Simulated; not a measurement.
# Sc2Re4, PBE +U with spin-orbit coupling: a self-consistent calculation at fixed positions

Program: an electronic-structure code (development build), plane waves with its own PAW datasets. The cell is a known structure type with other elements put in, at an estimated volume. It was generated, and needn't be a real material.

## Input

Lengths are in Å, energies in eV and positions fractional. Keys for the starting density, mixing and convergence are left out.

```yaml
crystal:
  lattice:
    - [0.0, 3.613947, 3.613947]
    - [3.613947, 0.0, 3.613947]
    - [3.613947, 3.613947, 0.0]
  atoms:
    - { symbol: Sc, position: [0.0, 0.0, 0.0] }
    - { symbol: Sc, position: [0.25, 0.25, 0.25] }
    - { symbol: Re, position: [0.625, 0.625, 0.625], spin: 2, spin_axis: [0.70711, 0.70711, 0.0] }
    - { symbol: Re, position: [0.125, 0.625, 0.625], spin: 2, spin_axis: [0.70711, 0.70711, 0.0] }
    - { symbol: Re, position: [0.625, 0.625, 0.125], spin: 2, spin_axis: [0.70711, 0.70711, 0.0] }
    - { symbol: Re, position: [0.625, 0.125, 0.625], spin: 2, spin_axis: [0.70711, 0.70711, 0.0] }
kpoints:
  mp_grid: { grid: [4, 4, 4], shift: [0.0, 0.0, 0.0] }
magnetization:
  noncollinear: true
  spin_orbit: true
scf:
  occupations: { method: fermi_dirac }
hamiltonian:
  pseudopotentials: { kind: paw_fr }
  xc: pbe
  hubbard:
    projectors: all-electron-ortho-atomic
    sites: [{ species: Re, l: d, u_eff: 3.96 }]
basis:
  ecutwfc: 420
```

## Result

- Free energy: -47834.3637 eV per cell, -7972.3940 eV per atom (its zero depends on the PAW datasets)
- Energy extrapolated to zero smearing: -47834.2945 eV per cell
- Valence electrons: 82
- k-points at the start of the run: 18
- Spin: spinor wavefunctions, with every site's spin moment under 0.01 μB

Electrons near each atom are the smooth valence density's integral over a sphere (radii in Å: Sc 1.40, Re 1.40). The spheres may overlap, only waves up to 11 Å⁻¹ are summed, and the values aren't ionic charges.

| Atom | Electrons |
|---|---|
| Sc 1 | 9.78 |
| Sc 2 | 9.78 |
| Re 3 | 14.22 |
| Re 4 | 14.22 |
| Re 5 | 14.22 |
| Re 6 | 14.22 |

Eigenvalues of the Hubbard occupation matrices (spin and orbital together):

- Re 3 5d: 0.52 0.52 0.52 0.52 0.57 0.57 0.70 0.70 0.74 0.74
- Re 4 5d: 0.52 0.52 0.52 0.52 0.57 0.57 0.70 0.70 0.74 0.74
- Re 5 5d: 0.52 0.52 0.52 0.52 0.57 0.57 0.70 0.70 0.74 0.74
- Re 6 5d: 0.52 0.52 0.52 0.52 0.57 0.57 0.70 0.70 0.74 0.74

Long-wave Fourier components of the smooth valence density, as its integral over the cell times exp(-iG·r), in electrons:

| h k l | d, Å | Re | Im |
|---|---|---|---|
| 0 0 1 | 4.173 | -7.30 | 7.30 |
| 0 1 0 | 4.173 | -7.30 | 7.30 |
| 1 0 0 | 4.173 | -7.30 | 7.30 |
| 1 1 1 | 4.173 | -7.30 | -7.30 |
| 0 1 -1 | 2.555 | 10.8 | 0.00 |
| 1 0 -1 | 2.555 | 10.8 | 0.00 |
| 1 1 2 | 2.555 | 10.8 | 0.00 |
| 1 2 1 | 2.555 | 10.8 | 0.00 |
| 1 -1 0 | 2.555 | 10.8 | 0.00 |
| 2 1 1 | 2.555 | 10.8 | 0.00 |
| 0 1 2 | 2.179 | 12.0 | 12.0 |
| 0 2 1 | 2.179 | 12.0 | 12.0 |
| 1 0 2 | 2.179 | 12.0 | 12.0 |
| 1 1 -1 | 2.179 | 12.0 | -12.0 |

This state isn't known to be the ground state.
